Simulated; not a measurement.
# DyOs2, PBE: a self-consistent calculation at fixed positions

Program: an electronic-structure code (development build), plane waves with its own PAW datasets. The cell is a known structure type with other elements put in, then strained and with its atoms displaced. It was generated, and needn't be a real material.

## Input

Lengths are in Å, energies in eV and positions fractional. Keys for the starting density, mixing and convergence are left out.

```yaml
crystal:
  lattice:
    - [4.063817, -0.002139, 0.002139]
    - [-2.033761, 3.514308, -0.003606]
    - [0.002095, -0.00287, 3.976598]
  atoms:
    - { symbol: Dy, position: [0.045241, 0.033845, 0.943774] }
    - { symbol: Os, position: [0.379635, 0.688222, 0.56532] }
    - { symbol: Os, position: [0.623963, 0.317185, 0.518668] }
kpoints:
  mp_grid: { grid: [5, 5, 5], shift: [0.5, 0.0, 0.5] }
magnetization:
  spin_polarized: false
scf:
  occupations: { method: fermi_dirac }
  lower_state_search: "off"
hamiltonian:
  pseudopotentials: { kind: paw }
  xc: pbe
basis:
  ecutwfc: 420
```

## Result

- Free energy: -33368.6022 eV per cell, -11122.8674 eV per atom (its zero depends on the PAW datasets)
- Energy extrapolated to zero smearing: -33368.2592 eV per cell
- Valence electrons: 52
- k-points at the start of the run: 63
- Spin: not polarised

Electrons near each atom are the smooth valence density's integral over a sphere (radii in Å: Dy 1.40, Os 1.40). The spheres may overlap, only waves up to 11 Å⁻¹ are summed, and the values aren't ionic charges.

| Atom | Electrons |
|---|---|
| Dy 1 | 18.17 |
| Os 2 | 15.61 |
| Os 3 | 15.59 |

Long-wave Fourier components of the smooth valence density, as its integral over the cell times exp(-iG·r), in electrons:

| h k l | d, Å | Re | Im |
|---|---|---|---|
| 0 0 1 | 3.977 | -7.74 | 11.2 |
| 1 -1 0 | 3.519 | 6.59 | -1.05 |
| 1 0 0 | 3.516 | -1.66 | -3.81 |
| 0 1 0 | 3.513 | 5.46 | -2.83 |
| 1 -1 1 | 2.638 | 14.2 | 2.35 |
| 0 1 -1 | 2.635 | 17.5 | -4.11 |
| 1 0 1 | 2.634 | 23.6 | -2.69 |
| 1 0 -1 | 2.634 | 18.4 | -4.39 |
| 1 -1 -1 | 2.633 | 17.7 | -2.67 |
| 0 1 1 | 2.631 | 15.1 | 0.51 |
| 2 -1 0 | 2.032 | 17.7 | -3.10 |
| 1 -2 0 | 2.030 | 19.2 | 1.47 |
| 1 1 0 | 2.028 | 17.3 | -4.44 |
| 0 0 2 | 1.988 | 14.8 | 0.62 |

This state isn't known to be the ground state.
